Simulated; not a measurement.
# Rb4H4O4, r2SCAN: a self-consistent calculation at fixed positions

Program: an electronic-structure code (development build), plane waves with its own PAW datasets. The cell is a known structure type with other elements put in, then strained and with its atoms displaced. It was generated, and needn't be a real material. It carries a charge of -2 e.

## Input

Lengths are in Å, energies in eV and positions fractional. Keys for the starting density, mixing and convergence are left out.

```yaml
crystal:
  lattice:
    - [6.13422, 0.134841, 0.038486]
    - [0.090046, 4.159768, -0.001591]
    - [-2.744655, -0.064292, 7.750405]
  atoms:
    - { symbol: Rb, position: [0.766199, 0.249329, 0.057882] }
    - { symbol: Rb, position: [0.735083, 0.760558, 0.443343] }
    - { symbol: Rb, position: [0.231485, 0.744972, 0.938105] }
    - { symbol: Rb, position: [0.265324, 0.248687, 0.56091] }
    - { symbol: H, position: [0.302293, 0.139548, 0.235155] }
    - { symbol: H, position: [0.193686, 0.639786, 0.262884] }
    - { symbol: H, position: [0.692072, 0.863086, 0.7647] }
    - { symbol: H, position: [0.805829, 0.360035, 0.738608] }
    - { symbol: O, position: [0.442119, 0.266037, 0.211648] }
    - { symbol: O, position: [0.04756, 0.764474, 0.28848] }
    - { symbol: O, position: [0.558582, 0.737337, 0.788432] }
    - { symbol: O, position: [0.939534, 0.238337, 0.705099] }
kpoints:
  mp_grid: { grid: [3, 4, 3], shift: [0.5, 0.0, 0.0] }
magnetization:
  spin_polarized: false
scf:
  occupations: { method: fermi_dirac }
  lower_state_search: "off"
hamiltonian:
  pseudopotentials: { kind: paw }
  xc: r2scan
total_charge: -2
basis:
  ecutwfc: 500
```

## Result

- Free energy: -15439.0002 eV per cell, -1286.5833 eV per atom (its zero depends on the PAW datasets)
- Energy extrapolated to zero smearing: -15438.9423 eV per cell
- Valence electrons: 66
- k-points at the start of the run: 19
- Spin: not polarised

Electrons near each atom are the smooth valence density's integral over a sphere (radii in Å: Rb 1.40, H 0.66, O 0.95). The spheres may overlap, only waves up to 11 Å⁻¹ are summed, and the values aren't ionic charges.

| Atom | Electrons |
|---|---|
| Rb 1 | 7.57 |
| Rb 2 | 7.57 |
| Rb 3 | 7.57 |
| Rb 4 | 7.57 |
| H 5 | 0.82 |
| H 6 | 0.82 |
| H 7 | 0.88 |
| H 8 | 0.89 |
| O 9 | 5.72 |
| O 10 | 5.72 |
| O 11 | 5.75 |
| O 12 | 5.76 |

Long-wave Fourier components of the smooth valence density, as the integral over the cell of the density times exp(-iG·r), in electrons:

| h k l | d, Å | Re | Im |
|---|---|---|---|
| 0 0 1 | 7.768 | -0.24 | 0.29 |
| 1 0 0 | 5.792 | 0.30 | 0.44 |
| 1 0 -1 | 5.606 | -2.09 | 0.02 |
| 0 1 0 | 4.157 | 0.22 | -0.02 |
| 1 0 1 | 4.050 | -4.41 | -0.34 |
| 0 0 2 | 3.884 | -4.95 | -0.36 |
| 1 0 -2 | 3.864 | 0.13 | 0.29 |
| 0 1 -1 | 3.667 | -0.65 | 0.24 |
| 0 1 1 | 3.663 | -0.86 | -0.07 |
| 1 1 0 | 3.444 | 0.73 | 0.68 |
| 1 1 -1 | 3.405 | -1.89 | -0.03 |
| 1 -1 0 | 3.313 | 1.22 | 0.28 |
| 1 -1 -1 | 3.276 | 2.08 | 0.22 |
| 2 0 -1 | 3.062 | -0.65 | 0.29 |

This state isn't known to be the ground state.
